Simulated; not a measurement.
# Al2Au4O8, r2SCAN: a self-consistent calculation at fixed positions

Program: an electronic-structure code (development build), plane waves with its own PAW datasets. The cell is a known structure type with other elements put in, at an estimated volume, with no exact symmetry. It was generated, and needn't be a real material.

## Input

Lengths are in Å, energies in eV and positions fractional. Keys for the starting density, mixing and convergence are left out.

```yaml
crystal:
  lattice:
    - [0.07288934, 5.82288931, -0.03530539]
    - [5.86107399, 0.07288934, -0.00287332]
    - [2.96927267, 2.97603378, -4.69414734]
  atoms:
    - { symbol: Al, position: [0.381224, 0.140789, 0.728605] }
    - { symbol: Al, position: [0.61126, 0.867578, 0.289004] }
    - { symbol: Au, position: [0.51455, 0.478741, 0.994779] }
    - { symbol: Au, position: [0.99387, 0.472458, 0.516489] }
    - { symbol: Au, position: [0.032237, 0.487436, 0.016282] }
    - { symbol: Au, position: [0.017326, 0.984589, 0.485133] }
    - { symbol: O, position: [0.332809, 0.501409, 0.32111] }
    - { symbol: O, position: [0.97205, 0.302879, 0.845451] }
    - { symbol: O, position: [0.820752, 0.219413, 0.33132] }
    - { symbol: O, position: [0.648448, 0.824915, 0.885479] }
    - { symbol: O, position: [0.687463, 0.528015, 0.655857] }
    - { symbol: O, position: [0.026539, 0.724016, 0.150274] }
    - { symbol: O, position: [0.182028, 0.829503, 0.660655] }
    - { symbol: O, position: [0.304613, 0.139732, 0.162997] }
kpoints:
  mp_grid: { grid: [4, 4, 4], shift: [0.5, 0.5, 0.0] }
magnetization:
  spin_polarized: false
scf:
  occupations: { method: fermi_dirac }
  lower_state_search: "off"
hamiltonian:
  pseudopotentials: { kind: paw }
  xc: r2scan
basis:
  ecutwfc: 500
```

## Result

- Free energy: -58254.4722 eV per cell, -4161.0337 eV per atom (its zero depends on the PAW datasets)
- Energy extrapolated to zero smearing: -58254.3916 eV per cell
- Valence electrons: 130
- k-points at the start of the run: 32
- Spin: not polarised

Electrons near each atom are the smooth valence density's integral over a sphere (radii in Å: Al 1.40, Au 1.40, O 0.95). The spheres may overlap, only waves up to 11 Å⁻¹ are summed, and the values aren't ionic charges.

| Atom | Electrons |
|---|---|
| Al 1 | 1.54 |
| Al 2 | 1.53 |
| Au 3 | 19.51 |
| Au 4 | 20.18 |
| Au 5 | 19.41 |
| Au 6 | 19.55 |
| O 7 | 6.05 |
| O 8 | 5.90 |
| O 9 | 6.10 |
| O 10 | 5.74 |
| O 11 | 6.25 |
| O 12 | 5.76 |
| O 13 | 5.98 |
| O 14 | 6.12 |

Long-wave Fourier components of the smooth valence density, as its integral over the cell times exp(-iG·r), in electrons:

| h k l | d, Å | Re | Im |
|---|---|---|---|
| 1 0 1 | 4.969 | -35.3 | -2.39 |
| 0 1 1 | 4.967 | -30.8 | -3.24 |
| 0 1 0 | 4.963 | -32.6 | -3.17 |
| 1 0 0 | 4.915 | 33.7 | -3.27 |
| 0 0 1 | 4.675 | 1.81 | -2.32 |
| 1 1 1 | 4.182 | 1.50 | 3.60 |
| 1 -1 0 | 4.079 | -1.11 | -1.27 |
| 1 1 2 | 3.131 | -1.92 | 7.05 |
| 1 1 0 | 3.103 | 2.31 | -4.80 |
| 1 -1 1 | 3.086 | 2.05 | 2.15 |
| 1 -1 -1 | 3.062 | 1.66 | 4.22 |
| 0 2 1 | 2.930 | -19.2 | -0.62 |
| 2 0 1 | 2.911 | 19.7 | -5.41 |
| 1 0 2 | 2.761 | 10.1 | -3.68 |

This state isn't known to be the ground state.
